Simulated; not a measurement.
# Be7B2, a composed functional: a self-consistent calculation at fixed positions

Program: an electronic-structure code (development build), plane waves with its own PAW datasets. The cell is a crystal's, with a point defect. It was generated, and needn't be a real material.

## Input

Lengths are in Å, energies in eV and positions fractional. Keys for the starting density, mixing and convergence are left out.

```yaml
crystal:
  lattice:
    - [3.423066, -0.043579, 0.00492]
    - [-0.043579, 3.481457, 0.005503]
    - [0.010295, 0.011517, 7.178452]
  atoms:
    - { symbol: Be, position: [0.514522, 0.522761, 0.015683] }
    - { symbol: Be, position: [0.99993, 0.488615, 0.479118] }
    - { symbol: Be, position: [0.498669, 0.010526, 0.512141] }
    - { symbol: B, position: [0.966459, 0.490595, 0.165909] }
    - { symbol: B, position: [0.483502, 0.997117, 0.833131] }
    - { symbol: Be, position: [0.012765, 0.006477, 0.298857] }
    - { symbol: Be, position: [0.509244, 0.513341, 0.292068] }
    - { symbol: Be, position: [0.483616, 0.492513, 0.695223] }
    - { symbol: Be, position: [0.010693, 0.995906, 0.687853] }
kpoints:
  mp_grid: { grid: [3, 3, 2], shift: [0, 0, 0] }
magnetization:
  spin_polarized: false
scf:
  occupations: { method: fermi_dirac }
hamiltonian:
  pseudopotentials: { kind: paw }
  xc: { exchange: pbe, correlation: pbe, exx: { coeff: 0.167 } }
basis:
  ecutwfc: 420
```

## Result

The hybrid ran on the mesh above. Its free energy and density were then corrected to a 5×5×3 mesh, by adding the change that a PBE run showed between the two meshes.

- Free energy: -958.6690 eV per cell, -106.5188 eV per atom (its zero depends on the PAW datasets)
- Valence electrons: 20
- k-points at the start of the run: 10
- Spin: not polarised

Electrons near each atom are the smooth valence density's integral over a sphere (radii in Å: Be 1.31, B 1.15). The spheres may overlap, only waves up to 11 Å⁻¹ are summed, and the values aren't ionic charges.

| Atom | Electrons |
|---|---|
| Be 1 | 2.09 |
| Be 2 | 2.28 |
| Be 3 | 2.28 |
| B 4 | 2.91 |
| B 5 | 2.72 |
| Be 6 | 2.25 |
| Be 7 | 2.53 |
| Be 8 | 2.31 |
| Be 9 | 2.29 |

Long-wave Fourier components of the smooth valence density, as its integral over the cell times exp(-iG·r), in electrons:

| h k l | d, Å | Re | Im |
|---|---|---|---|
| 0 0 1 | 7.178 | -0.99 | -0.33 |
| 0 0 2 | 3.589 | -2.01 | -0.35 |
| 0 1 0 | 3.481 | -0.81 | -0.07 |
| 1 0 0 | 3.422 | -0.73 | 0.11 |
| 0 1 1 | 3.136 | -0.78 | 3.04 |
| 0 1 -1 | 3.128 | -0.66 | -2.68 |
| 1 0 1 | 3.093 | -0.06 | -2.35 |
| 1 0 -1 | 3.086 | -1.17 | 2.78 |
| 0 1 2 | 2.503 | -0.20 | 1.57 |
| 0 1 -2 | 2.495 | -0.05 | -1.53 |
| 1 0 2 | 2.480 | 0.12 | -1.29 |
| 1 0 -2 | 2.473 | -0.37 | 1.30 |
| 1 -1 0 | 2.472 | -0.92 | -0.27 |
| 1 1 0 | 2.410 | -0.89 | -0.53 |

This state isn't known to be the ground state.
